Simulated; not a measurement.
# Sr4Cu2O6, r2SCAN +U: a self-consistent calculation at fixed positions

Program: an electronic-structure code (development build), plane waves with its own PAW datasets. The cell matches entry 2002247 of the Crystallography Open Database, at 1.006 times its volume per atom.

## Input

Lengths are in Å, energies in eV and positions fractional. Keys for the starting density, mixing and convergence are left out.

```yaml
crystal:
  lattice:
    - [0.0, 3.91999122, 0.0]
    - [6.35695917, -1.95999561, 1.74605948]
    - [-12.71391834, 0.0, 3.49211896]
  atoms:
    - { symbol: Sr, position: [0.1762, 0.3524, 0.3238], spin: 0.6 }
    - { symbol: Sr, position: [0.6762, 0.3524, 0.8238], spin: 0.6 }
    - { symbol: Sr, position: [0.3238, 0.6476, 0.1762], spin: 0.6 }
    - { symbol: Sr, position: [0.8238, 0.6476, 0.6762], spin: 0.6 }
    - { symbol: Cu, position: [0.0, 0.0, 0.5], spin: -3.0 }
    - { symbol: Cu, position: [0.5, 0.0, 0.0], spin: 3.0 }
    - { symbol: O, position: [0.077, 0.154, 0.423], spin: 0.6 }
    - { symbol: O, position: [0.577, 0.154, 0.923], spin: 0.6 }
    - { symbol: O, position: [0.423, 0.846, 0.077], spin: 0.6 }
    - { symbol: O, position: [0.923, 0.846, 0.577], spin: 0.6 }
    - { symbol: O, position: [0.0, 0.0, 0.0], spin: 0.6 }
    - { symbol: O, position: [0.5, 0.0, 0.5], spin: 0.6 }
kpoints:
  mp_grid: { grid: [5, 5, 3], shift: [0.0, 0.5, 0.0] }
magnetization:
  spin_polarized: true
scf:
  occupations: { method: fermi_dirac }
  lower_state_search: "off"
hamiltonian:
  pseudopotentials: { kind: paw }
  xc: r2scan
  hubbard:
    projectors: all-electron-ortho-atomic
    sites: [{ species: Cu, l: d, u_eff: 2.31 }]
basis:
  ecutwfc: 500
```

## Result

- Free energy: -30905.4739 eV per cell, -2575.4562 eV per atom (its zero depends on the PAW datasets)
- Valence electrons: 114
- Spin: collinear
- Total spin moment of the cell: about 0.0 μB

Electrons near each atom are the smooth valence density's integral over a sphere (radii in Å: Sr 1.40, Cu 1.40, O 0.95). The spheres may overlap, only waves up to 11 Å⁻¹ are summed, and the values aren't ionic charges. The spin moments are the program's own, from other spheres that don't overlap.

| Atom | Electrons | Spin moment, μB |
|---|---|---|
| Sr 1 | 8.13 | 0.00 |
| Sr 2 | 8.13 | 0.00 |
| Sr 3 | 8.13 | 0.00 |
| Sr 4 | 8.13 | 0.00 |
| Cu 5 | 19.08 | -0.39 |
| Cu 6 | 19.08 | 0.39 |
| O 7 | 5.67 | -0.06 |
| O 8 | 5.67 | 0.06 |
| O 9 | 5.67 | 0.06 |
| O 10 | 5.67 | -0.06 |
| O 11 | 5.71 | 0.10 |
| O 12 | 5.71 | -0.10 |

Long-wave Fourier components of the smooth valence density, as its integral over the cell times exp(-iG·r), in electrons:

| h k l | d, Å | Re | Im |
|---|---|---|---|
| 0 1 -2 | 6.357 | 29.5 | 0.00 |
| 1 0 -1 | 3.746 | -18.8 | 0.00 |
| 1 -1 1 | 3.746 | -18.8 | 0.00 |
| 0 0 2 | 3.367 | 38.5 | 0.00 |
| 0 1 0 | 3.367 | 38.5 | 0.00 |
| 0 2 -4 | 3.179 | 7.85 | 0.00 |
| 1 1 -3 | 2.878 | -18.8 | 0.00 |
| 1 -2 3 | 2.878 | -18.8 | 0.00 |
| 0 1 -4 | 2.695 | 34.7 | 0.00 |
| 0 2 -2 | 2.695 | 34.7 | 0.00 |
| 1 0 1 | 2.607 | -50.8 | 0.00 |
| 1 -1 -1 | 2.607 | -50.8 | 0.00 |
| 1 -1 3 | 2.412 | -8.91 | 0.00 |
| 1 0 -3 | 2.412 | -8.91 | 0.00 |

This state isn't known to be the ground state.
